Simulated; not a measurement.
# Ba2CaSeO6, a composed functional: a self-consistent calculation at fixed positions

Program: an electronic-structure code (development build), plane waves with its own PAW datasets. The cell is a known structure type with other elements put in, then strained and with its atoms displaced. It was generated, and needn't be a real material.

## Input

Lengths are in Å, energies in eV and positions fractional. Keys for the starting density, mixing and convergence are left out.

```yaml
crystal:
  lattice:
    - [-0.007548, 4.149191, 4.075027]
    - [4.143814, -0.019864, 4.087343]
    - [4.147729, 4.165423, -0.023779]
  atoms:
    - { symbol: Ba, position: [0.24415, 0.249818, 0.247233] }
    - { symbol: Ba, position: [0.748804, 0.758505, 0.749432] }
    - { symbol: Ca, position: [0.998333, 0.004511, 0.002095] }
    - { symbol: Se, position: [0.508831, 0.497906, 0.487347] }
    - { symbol: O, position: [0.744364, 0.265963, 0.260974] }
    - { symbol: O, position: [0.266596, 0.723124, 0.278719] }
    - { symbol: O, position: [0.279257, 0.725682, 0.734013] }
    - { symbol: O, position: [0.733255, 0.266093, 0.729455] }
    - { symbol: O, position: [0.281061, 0.263048, 0.711399] }
    - { symbol: O, position: [0.729809, 0.721612, 0.260462] }
kpoints:
  mp_grid: { grid: [4, 4, 4], shift: [0.0, 0.0, 0.5] }
magnetization:
  spin_polarized: false
scf:
  occupations: { method: fermi_dirac }
  lower_state_search: "off"
hamiltonian:
  pseudopotentials: { kind: paw }
  xc: { exchange: r2scan, correlation: pbe }
basis:
  ecutwfc: 500
```

## Result

- Free energy: -22646.4774 eV per cell, -2264.6477 eV per atom (its zero depends on the PAW datasets)
- Energy extrapolated to zero smearing: -22646.4774 eV per cell
- Valence electrons: 82
- k-points at the start of the run: 32
- Spin: not polarised

Electrons near each atom are the smooth valence density's integral over a sphere (radii in Å: Ba 1.40, Ca 1.40, Se 1.40, O 0.95). The spheres may overlap, only waves up to 11 Å⁻¹ are summed, and the values aren't ionic charges.

| Atom | Electrons |
|---|---|
| Ba 1 | 7.36 |
| Ba 2 | 7.36 |
| Ca 3 | 8.81 |
| Se 4 | 16.32 |
| O 5 | 5.73 |
| O 6 | 5.72 |
| O 7 | 5.68 |
| O 8 | 5.70 |
| O 9 | 5.72 |
| O 10 | 5.76 |

Long-wave Fourier components of the smooth valence density, as its integral over the cell times exp(-iG·r), in electrons:

| h k l | d, Å | Re | Im |
|---|---|---|---|
| 0 0 1 | 4.793 | -9.66 | -1.19 |
| 0 1 0 | 4.787 | -9.43 | -0.56 |
| 1 0 0 | 4.768 | -9.38 | 0.93 |
| 1 1 1 | 4.756 | -10.0 | -0.83 |
| 1 0 1 | 4.167 | 19.4 | 0.14 |
| 0 1 1 | 4.149 | 19.1 | 2.10 |
| 1 1 0 | 4.093 | 19.5 | -0.89 |
| 1 -1 0 | 2.942 | 13.9 | 0.27 |
| 1 1 2 | 2.939 | 13.7 | 3.05 |
| 0 1 -1 | 2.933 | 14.1 | -1.08 |
| 1 0 -1 | 2.918 | 13.9 | 0.89 |
| 1 2 1 | 2.910 | 13.8 | -0.81 |
| 2 1 1 | 2.907 | 13.8 | -1.72 |
| 1 0 2 | 2.514 | -3.04 | -1.38 |

This state isn't known to be the ground state.
